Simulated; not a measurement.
# Os2I2F2, a composed functional: a self-consistent calculation at fixed positions

Program: an electronic-structure code (development build), plane waves with its own PAW datasets. The cell is a known structure type with other elements put in, then strained and with its atoms displaced. It was generated, and needn't be a real material.

## Input

Lengths are in Å, energies in eV and positions fractional. Keys for the starting density, mixing and convergence are left out.

```yaml
crystal:
  lattice:
    - [4.039159, 0.010423, 0.011923]
    - [0.010423, 3.977876, 0.022762]
    - [0.02165, 0.041331, 7.317367]
  atoms:
    - { symbol: Os, position: [0.011937, 0.461858, 0.212316] }
    - { symbol: Os, position: [0.47481, 0.008813, 0.814967] }
    - { symbol: I, position: [0.001342, 0.508604, 0.667572] }
    - { symbol: I, position: [0.510826, 0.984784, 0.372796] }
    - { symbol: F, position: [0.538656, 0.469763, 0.015987] }
    - { symbol: F, position: [0.049188, 0.986204, 0.005419] }
kpoints:
  mp_grid: { grid: [5, 5, 3], shift: [0.0, 0.0, 0.0] }
magnetization:
  spin_polarized: false
scf:
  occupations: { method: fermi_dirac }
  lower_state_search: "off"
hamiltonian:
  pseudopotentials: { kind: paw }
  xc:
    exchange: { pbe: { weight: 1.0, kappa: 0.782, mu: 0.2038 } }
    correlation: pbe
basis:
  ecutwfc: 420
```

## Result

- Free energy: -39319.6991 eV per cell, -6553.2832 eV per atom (its zero depends on the PAW datasets)
- Energy extrapolated to zero smearing: -39319.5565 eV per cell
- Valence electrons: 80
- k-points at the start of the run: 38
- Spin: not polarised

Electrons near each atom are the smooth valence density's integral over a sphere (radii in Å: Os 1.40, I 1.40, F 0.96). The spheres may overlap, only waves up to 11 Å⁻¹ are summed, and the values aren't ionic charges.

| Atom | Electrons |
|---|---|
| Os 1 | 14.23 |
| Os 2 | 14.30 |
| I 3 | 14.97 |
| I 4 | 14.95 |
| F 5 | 6.60 |
| F 6 | 6.62 |

Long-wave Fourier components of the smooth valence density, as its integral over the cell times exp(-iG·r), in electrons:

| h k l | d, Å | Re | Im |
|---|---|---|---|
| 0 0 1 | 7.317 | 4.20 | 0.64 |
| 1 0 0 | 4.039 | 0.04 | -2.33 |
| 0 1 0 | 3.978 | 0.33 | -2.13 |
| 0 0 2 | 3.659 | -11.7 | 3.01 |
| 1 0 1 | 3.545 | 2.05 | -2.90 |
| 1 0 -1 | 3.527 | -0.97 | -0.45 |
| 0 1 1 | 3.511 | -2.13 | -0.59 |
| 0 1 -1 | 3.478 | 1.32 | -4.18 |
| 1 1 0 | 2.841 | -25.6 | -3.41 |
| 1 -1 0 | 2.827 | -25.6 | -2.29 |
| 1 0 2 | 2.720 | -6.08 | -24.6 |
| 0 1 2 | 2.708 | 4.84 | 28.2 |
| 1 0 -2 | 2.704 | -6.14 | 26.8 |
| 0 1 -2 | 2.678 | 7.06 | -25.3 |

This state isn't known to be the ground state.
